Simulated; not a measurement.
# YPt, PBE: a self-consistent calculation at fixed positions

Program: an electronic-structure code (development build), plane waves with its own PAW datasets. The cell is a known structure type with other elements put in, at an estimated volume. It was generated, and needn't be a real material.

## Input

Lengths are in Å, energies in eV and positions fractional. Keys for the starting density, mixing and convergence are left out.

```yaml
crystal:
  lattice:
    - [3.503313, 0.0, 0.0]
    - [0.0, 3.503313, 0.0]
    - [0.0, 0.0, 3.503313]
  atoms:
    - { symbol: "Y", position: [0.5, 0.5, 0.5] }
    - { symbol: Pt, position: [0.0, 0.0, 0.0] }
kpoints:
  mp_grid: { grid: [5, 5, 5], shift: [0.0, 0.0, 0.0] }
magnetization:
  spin_polarized: false
scf:
  occupations: { method: fermi_dirac }
  lower_state_search: "off"
hamiltonian:
  pseudopotentials: { kind: paw }
  xc: pbe
basis:
  ecutwfc: 420
```

## Result

- Free energy: -16374.0075 eV per cell, -8187.0037 eV per atom (its zero depends on the PAW datasets)
- Energy extrapolated to zero smearing: -16373.9814 eV per cell
- Valence electrons: 29
- k-points at the start of the run: 10
- Spin: not polarised

Electrons near each atom are the smooth valence density's integral over a sphere (radii in Å: Y 1.40, Pt 1.40). The spheres may overlap, only waves up to 11 Å⁻¹ are summed, and the values aren't ionic charges.

| Atom | Electrons |
|---|---|
| Y 1 | 8.91 |
| Pt 2 | 16.97 |

Long-wave Fourier components of the smooth valence density, as the integral over the cell of the density times exp(-iG·r), in electrons:

| h k l | d, Å | Re | Im |
|---|---|---|---|
| 0 0 1 | 3.503 | 6.24 | 0.00 |
| 0 1 0 | 3.503 | 6.24 | 0.00 |
| 1 0 0 | 3.503 | 6.24 | 0.00 |
| 0 1 1 | 2.477 | 12.9 | 0.00 |
| 0 1 -1 | 2.477 | 12.9 | 0.00 |
| 1 0 1 | 2.477 | 12.9 | 0.00 |
| 1 0 -1 | 2.477 | 12.9 | 0.00 |
| 1 1 0 | 2.477 | 12.9 | 0.00 |
| 1 -1 0 | 2.477 | 12.9 | 0.00 |
| 1 1 1 | 2.023 | 3.47 | 0.00 |
| 1 1 -1 | 2.023 | 3.47 | 0.00 |
| 1 -1 1 | 2.023 | 3.47 | 0.00 |
| 1 -1 -1 | 2.023 | 3.47 | 0.00 |
| 0 0 2 | 1.752 | 6.94 | 0.00 |

This state isn't known to be the ground state.
